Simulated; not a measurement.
# O6Cr2, r2SCAN: a self-consistent calculation at fixed positions

Program: an electronic-structure code (development build), plane waves with its own PAW datasets. The cell is strained, with displaced atoms. It was generated, and needn't be a real material.

## Input

Lengths are in Å, energies in eV and positions fractional. Keys for the starting density, mixing and convergence are left out.

```yaml
crystal:
  lattice:
    - [2.44302862, 4.33661049, -0.01782667]
    - [2.46017168, -4.34620476, -0.02253353]
    - [0.04840022, -0.00315899, -5.79585386]
  atoms:
    - { symbol: O, position: [0.14087438, 0.4675468, 0.74845791] }
    - { symbol: O, position: [0.4582989, 0.13575499, 0.24532535] }
    - { symbol: Cr, position: [0.89960515, 0.11063426, 0.74035262] }
    - { symbol: Cr, position: [0.10377741, 0.90834174, 0.2459413] }
    - { symbol: O, position: [0.88340378, 0.87763217, 0.99630694] }
    - { symbol: O, position: [0.87059119, 0.88001287, 0.50057301] }
    - { symbol: O, position: [0.64880604, 0.19798512, 0.74571373] }
    - { symbol: O, position: [0.20848263, 0.65541777, 0.24870892] }
kpoints:
  mp_grid: { grid: [4, 4, 3], shift: [0.5, 0.0, 0.0] }
magnetization:
  spin_polarized: false
scf:
  occupations: { method: fermi_dirac, width: 0.0505 }
  lower_state_search: "off"
hamiltonian:
  pseudopotentials: { kind: paw }
  xc: r2scan
basis:
  ecutwfc: 500
```

## Result

- Free energy: -10171.5783 eV per cell, -1271.4473 eV per atom (its zero depends on the PAW datasets)
- Energy extrapolated to zero smearing: -10171.5783 eV per cell
- Valence electrons: 64
- k-points at the start of the run: 24
- Spin: not polarised

Electrons near each atom are the smooth valence density's integral over a sphere (radii in Å: O 0.95, Cr 1.40). The spheres may overlap, only waves up to 11 Å⁻¹ are summed, and the values aren't ionic charges.

| Atom | Electrons |
|---|---|
| O 1 | 5.71 |
| O 2 | 5.75 |
| Cr 3 | 16.66 |
| Cr 4 | 16.43 |
| O 5 | 5.69 |
| O 6 | 5.71 |
| O 7 | 5.77 |
| O 8 | 5.65 |

Long-wave Fourier components of the smooth valence density, as the integral over the cell of the density times exp(-iG·r), in electrons:

| h k l | d, Å | Re | Im |
|---|---|---|---|
| 0 0 1 | 5.795 | -0.41 | 0.13 |
| 1 -1 0 | 4.341 | 2.20 | 0.51 |
| 0 1 0 | 4.276 | 22.1 | 0.65 |
| 1 0 0 | 4.262 | 21.4 | 0.92 |
| 1 -1 -1 | 3.476 | 24.4 | -0.48 |
| 1 -1 1 | 3.473 | -24.4 | -2.35 |
| 0 1 1 | 3.466 | 17.3 | -3.63 |
| 1 0 1 | 3.457 | -18.0 | 2.88 |
| 0 1 -1 | 3.417 | -17.6 | 4.85 |
| 1 0 -1 | 3.411 | 17.7 | -4.70 |
| 0 0 2 | 2.898 | -26.3 | -2.02 |
| 1 -2 0 | 2.497 | 5.63 | -14.5 |
| 2 -1 0 | 2.488 | 5.33 | 13.9 |
| 1 1 0 | 2.451 | 14.6 | 16.8 |

This state isn't known to be the ground state. Spin polarisation was switched off, and a magnetic state may lie much lower.
